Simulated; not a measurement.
# Rb4Os4H8, r2SCAN: a self-consistent calculation at fixed positions

Program: an electronic-structure code (development build), plane waves with its own PAW datasets. The cell is a known structure type with other elements put in, at an estimated volume. It was generated, and needn't be a real material.

## Input

Lengths are in Å, energies in eV and positions fractional. Keys for the starting density, mixing and convergence are left out.

```yaml
crystal:
  lattice:
    - [7.316458, 0.0, 0.0]
    - [0.0, 4.4013, 0.0]
    - [0.0, 0.0, 9.370948]
  atoms:
    - { symbol: Rb, position: [0.3828, 0.25, 0.1734] }
    - { symbol: Rb, position: [0.1172, 0.75, 0.6734] }
    - { symbol: Rb, position: [0.8828, 0.25, 0.3266] }
    - { symbol: Rb, position: [0.6172, 0.75, 0.8266] }
    - { symbol: Os, position: [0.4365, 0.25, 0.5351] }
    - { symbol: Os, position: [0.0635, 0.75, 0.0351] }
    - { symbol: Os, position: [0.9365, 0.25, 0.9649] }
    - { symbol: Os, position: [0.5635, 0.75, 0.4649] }
    - { symbol: H, position: [0.2229, 0.25, 0.4822] }
    - { symbol: H, position: [0.2771, 0.75, 0.9822] }
    - { symbol: H, position: [0.7229, 0.25, 0.0178] }
    - { symbol: H, position: [0.7771, 0.75, 0.5178] }
    - { symbol: H, position: [0.1044, 0.75, 0.2056] }
    - { symbol: H, position: [0.3956, 0.25, 0.7056] }
    - { symbol: H, position: [0.6044, 0.75, 0.2944] }
    - { symbol: H, position: [0.8956, 0.25, 0.7944] }
kpoints:
  mp_grid: { grid: [3, 4, 2], shift: [0.5, 0.0, 0.0] }
magnetization:
  spin_polarized: false
scf:
  occupations: { method: fermi_dirac }
  lower_state_search: "off"
hamiltonian:
  pseudopotentials: { kind: paw }
  xc: r2scan
basis:
  ecutwfc: 500
```

## Result

- Free energy: -58827.1543 eV per cell, -3676.6971 eV per atom (its zero depends on the PAW datasets)
- Energy extrapolated to zero smearing: -58827.0757 eV per cell
- Valence electrons: 108
- k-points at the start of the run: 12
- Spin: not polarised

Electrons near each atom are the smooth valence density's integral over a sphere (radii in Å: Rb 1.40, Os 1.40, H 0.66). The spheres may overlap, only waves up to 11 Å⁻¹ are summed, and the values aren't ionic charges.

| Atom | Electrons |
|---|---|
| Rb 1 | 7.49 |
| Rb 2 | 7.49 |
| Rb 3 | 7.49 |
| Rb 4 | 7.49 |
| Os 5 | 15.06 |
| Os 6 | 15.06 |
| Os 7 | 15.06 |
| Os 8 | 15.06 |
| H 9 | 0.72 |
| H 10 | 0.72 |
| H 11 | 0.72 |
| H 12 | 0.72 |
| H 13 | 0.73 |
| H 14 | 0.73 |
| H 15 | 0.73 |
| H 16 | 0.73 |

Long-wave Fourier components of the smooth valence density, as its integral over the cell times exp(-iG·r), in electrons:

| h k l | d, Å | Re | Im |
|---|---|---|---|
| 1 0 1 | 5.767 | 39.7 | 0.00 |
| 1 0 -1 | 5.767 | 39.7 | 0.00 |
| 0 0 2 | 4.686 | 31.4 | 0.00 |
| 0 1 1 | 3.984 | -6.81 | 0.00 |
| 0 1 -1 | 3.984 | 6.81 | 0.00 |
| 1 0 2 | 3.946 | -20.2 | 0.00 |
| 1 0 -2 | 3.946 | 20.2 | 0.00 |
| 2 0 0 | 3.658 | 29.5 | 0.00 |
| 1 1 1 | 3.499 | 13.3 | 0.00 |
| 1 1 -1 | 3.499 | 13.3 | 0.00 |
| 1 -1 1 | 3.499 | -13.3 | 0.00 |
| 1 -1 -1 | 3.499 | -13.3 | 0.00 |
| 2 0 1 | 3.408 | 7.74 | 0.00 |
| 2 0 -1 | 3.408 | -7.74 | 0.00 |

This state isn't known to be the ground state.
